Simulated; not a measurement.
# H2Pd2Zr2, PBE: a self-consistent calculation at fixed positions

Program: an electronic-structure code (development build), plane waves with its own PAW datasets. The cell is a known structure type with other elements put in, at an estimated volume. It was generated, and needn't be a real material.

## Input

Lengths are in Å, energies in eV and positions fractional. Keys for the starting density, mixing and convergence are left out.

```yaml
crystal:
  lattice:
    - [3.531955, 0.0, 0.0]
    - [1.765977, -5.409125, 0.0]
    - [0.0, 0.0, -4.262053]
  atoms:
    - { symbol: H, position: [0.2152, 0.5696, 0.75] }
    - { symbol: H, position: [0.7848, 0.4304, 0.25] }
    - { symbol: Pd, position: [0.571, 0.858, 0.75] }
    - { symbol: Pd, position: [0.429, 0.142, 0.25] }
    - { symbol: Zr, position: [0.86, 0.28, 0.75] }
    - { symbol: Zr, position: [0.14, 0.72, 0.25] }
kpoints:
  mp_grid: { grid: [5, 4, 4], shift: [0.5, 0.0, 0.0] }
magnetization:
  spin_polarized: false
scf:
  occupations: { method: fermi_dirac }
  lower_state_search: "off"
hamiltonian:
  pseudopotentials: { kind: paw }
  xc: pbe
basis:
  ecutwfc: 420
```

## Result

- Free energy: -22348.2455 eV per cell, -3724.7076 eV per atom (its zero depends on the PAW datasets)
- Energy extrapolated to zero smearing: -22348.1896 eV per cell
- Valence electrons: 62
- k-points at the start of the run: 33
- Spin: not polarised

Electrons near each atom are the smooth valence density's integral over a sphere (radii in Å: H 0.66, Pd 1.40, Zr 1.40). The spheres may overlap, only waves up to 11 Å⁻¹ are summed, and the values aren't ionic charges.

| Atom | Electrons |
|---|---|
| H 1 | 0.62 |
| H 2 | 0.62 |
| Pd 3 | 17.50 |
| Pd 4 | 17.50 |
| Zr 5 | 9.94 |
| Zr 6 | 9.94 |

Long-wave Fourier components of the smooth valence density, as its integral over the cell times exp(-iG·r), in electrons:

| h k l | d, Å | Re | Im |
|---|---|---|---|
| 0 1 0 | 5.409 | 14.6 | 0.00 |
| 1 0 0 | 3.357 | -14.1 | 0.00 |
| 1 1 0 | 3.357 | -14.1 | 0.00 |
| 0 1 1 | 3.348 | -7.21 | 0.00 |
| 0 1 -1 | 3.348 | 7.21 | 0.00 |
| 0 2 0 | 2.705 | -13.3 | 0.00 |
| 1 0 1 | 2.638 | -15.4 | 0.00 |
| 1 0 -1 | 2.638 | 15.4 | 0.00 |
| 1 1 1 | 2.638 | 15.4 | 0.00 |
| 1 1 -1 | 2.638 | -15.4 | 0.00 |
| 1 2 0 | 2.523 | -13.4 | 0.00 |
| 1 -1 0 | 2.523 | -13.4 | 0.00 |
| 0 2 1 | 2.284 | -19.4 | 0.00 |
| 0 2 -1 | 2.284 | 19.4 | 0.00 |

This state isn't known to be the ground state.
